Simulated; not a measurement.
# Np2Cl8, a composed functional: a self-consistent calculation at fixed positions

Program: an electronic-structure code (development build), plane waves with its own PAW datasets. The cell matches entry 4031207 of the Crystallography Open Database, at 1.023 times its volume per atom.

## Input

Lengths are in Å, energies in eV and positions fractional. Keys for the starting density, mixing and convergence are left out.

```yaml
crystal:
  lattice:
    - [-4.15596871, 4.15596871, 3.75649196]
    - [4.15596871, -4.15596871, 3.75649196]
    - [4.15596871, 4.15596871, -3.75649196]
  atoms:
    - { symbol: Np, position: [0.125, 0.875, 0.25] }
    - { symbol: Np, position: [0.875, 0.125, 0.75] }
    - { symbol: Cl, position: [0.354, 0.796, 0.558] }
    - { symbol: Cl, position: [0.796, 0.738, 0.442] }
    - { symbol: Cl, position: [0.738, 0.796, 0.942] }
    - { symbol: Cl, position: [0.796, 0.354, 0.058] }
    - { symbol: Cl, position: [0.646, 0.204, 0.442] }
    - { symbol: Cl, position: [0.204, 0.646, 0.942] }
    - { symbol: Cl, position: [0.262, 0.204, 0.058] }
    - { symbol: Cl, position: [0.204, 0.262, 0.558] }
kpoints:
  mp_grid: { grid: [3, 3, 3], shift: [0.0, 0.0, 0.0] }
magnetization:
  spin_polarized: false
scf:
  occupations: { method: fermi_dirac }
  lower_state_search: "off"
hamiltonian:
  pseudopotentials: { kind: paw }
  xc: { exchange: { b88: 0.87, pbe: 0.13 }, correlation: pbe }
basis:
  ecutwfc: 420
```

## Result

- Free energy: -37898.9102 eV per cell, -3789.8910 eV per atom (its zero depends on the PAW datasets)
- Energy extrapolated to zero smearing: -37898.3553 eV per cell
- Valence electrons: 86
- k-points at the start of the run: 6
- Spin: not polarised

Electrons near each atom are the smooth valence density's integral over a sphere (radii in Å: Np 1.40, Cl 1.28). The spheres may overlap, only waves up to 11 Å⁻¹ are summed, and the values aren't ionic charges.

| Atom | Electrons |
|---|---|
| Np 1 | 11.94 |
| Np 2 | 11.94 |
| Cl 3 | 6.22 |
| Cl 4 | 6.22 |
| Cl 5 | 6.22 |
| Cl 6 | 6.22 |
| Cl 7 | 6.22 |
| Cl 8 | 6.22 |
| Cl 9 | 6.22 |
| Cl 10 | 6.22 |

Long-wave Fourier components of the smooth valence density, as the integral over the cell of the density times exp(-iG·r), in electrons:

| h k l | d, Å | Re | Im |
|---|---|---|---|
| 0 1 0 | 5.574 | 14.5 | 0.00 |
| 0 1 -1 | 5.574 | -14.5 | 0.00 |
| 1 0 0 | 5.574 | 14.5 | 0.00 |
| 1 0 -1 | 5.574 | 14.5 | 0.00 |
| 1 -1 1 | 4.156 | -23.1 | 0.00 |
| 1 -1 -1 | 4.156 | 23.1 | 0.00 |
| 0 1 1 | 3.332 | 1.58 | 0.00 |
| 0 1 -2 | 3.332 | -1.58 | 0.00 |
| 1 0 1 | 3.332 | -1.58 | 0.00 |
| 1 0 -2 | 3.332 | -1.58 | 0.00 |
| 1 -2 0 | 3.332 | -1.58 | 0.00 |
| 1 -2 1 | 3.332 | -1.58 | 0.00 |
| 2 -1 0 | 3.332 | -1.58 | 0.00 |
| 2 -1 -1 | 3.332 | 1.58 | 0.00 |

This state isn't known to be the ground state.
